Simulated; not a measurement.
# Ag4Se5SGe2, PBE with spin-orbit coupling: a self-consistent calculation at fixed positions

Program: an electronic-structure code (development build), plane waves with its own PAW datasets. The cell is a crystal's, with a point defect. It was generated, and needn't be a real material.

## Input

Lengths are in Å, energies in eV and positions fractional. Keys for the starting density, mixing and convergence are left out.

```yaml
crystal:
  lattice:
    - [6.261854, 3.716869, -0.007727]
    - [6.243887, -3.686942, 0.018988]
    - [-0.006059, 0.023941, -6.761058]
  atoms:
    - { symbol: Ag, position: [0.00481, 0.310029, 0.010951] }
    - { symbol: Ag, position: [0.994431, 0.706988, 0.512443] }
    - { symbol: Ag, position: [0.696996, 0.002395, 0.015482] }
    - { symbol: Ag, position: [0.312503, 0.99412, 0.519167] }
    - { symbol: Se, position: [0.311461, 0.683528, 0.699747] }
    - { symbol: Se, position: [0.670807, 0.319952, 0.207242] }
    - { symbol: S, position: [0.954121, 0.33599, 0.600555] }
    - { symbol: Se, position: [0.050735, 0.666964, 0.085825] }
    - { symbol: Se, position: [0.676073, 0.060309, 0.598821] }
    - { symbol: Se, position: [0.332297, 0.958219, 0.091036] }
    - { symbol: Ge, position: [0.415586, 0.586058, 0.066199] }
    - { symbol: Ge, position: [0.601207, 0.404279, 0.564196] }
kpoints:
  mp_grid: { grid: [3, 3, 3], shift: [0.5, 0.5, 0.5] }
magnetization:
  noncollinear: true
  spin_orbit: true
scf:
  occupations: { method: fermi_dirac }
hamiltonian:
  pseudopotentials: { kind: paw_fr }
  xc: pbe
total_charge: -1
basis:
  ecutwfc: 420
```

## Result

- Free energy: -67201.3581 eV per cell, -5600.1132 eV per atom (its zero depends on the PAW datasets)
- Energy extrapolated to zero smearing: -67201.2742 eV per cell
- Valence electrons: 191
- k-points at the start of the run: 14
- Spin: spinor wavefunctions, with every site's spin moment under 0.01 μB

Electrons near each atom are the smooth valence density's integral over a sphere (radii in Å: Ag 1.40, Se 1.40, S 1.32, Ge 1.40). The spheres may overlap, only waves up to 11 Å⁻¹ are summed, and the values aren't ionic charges.

| Atom | Electrons |
|---|---|
| Ag 1 | 17.98 |
| Ag 2 | 18.00 |
| Ag 3 | 18.02 |
| Ag 4 | 17.95 |
| Se 5 | 15.19 |
| Se 6 | 15.32 |
| S 7 | 5.24 |
| Se 8 | 15.05 |
| Se 9 | 15.12 |
| Se 10 | 15.03 |
| Ge 11 | 13.20 |
| Ge 12 | 13.17 |

Long-wave Fourier components of the smooth valence density, as its integral over the cell times exp(-iG·r), in electrons:

| h k l | d, Å | Re | Im |
|---|---|---|---|
| 0 0 1 | 6.761 | 8.19 | -3.69 |
| 1 0 0 | 6.384 | -6.14 | -1.95 |
| 0 1 0 | 6.357 | 8.03 | 7.13 |
| 1 1 0 | 6.253 | 21.5 | 11.3 |
| 1 0 1 | 4.654 | 12.0 | -2.96 |
| 0 1 -1 | 4.648 | 2.74 | -9.57 |
| 1 0 -1 | 4.630 | 2.14 | 1.73 |
| 0 1 1 | 4.615 | -12.5 | -2.80 |
| 1 1 -1 | 4.595 | -0.90 | -8.16 |
| 1 1 1 | 4.586 | -9.05 | -5.15 |
| 1 -1 0 | 3.702 | -55.9 | -8.11 |
| 2 1 0 | 3.640 | -78.1 | 12.6 |
| 1 2 0 | 3.625 | -66.1 | -4.19 |
| 0 0 2 | 3.381 | 63.2 | -72.6 |

This state isn't known to be the ground state.
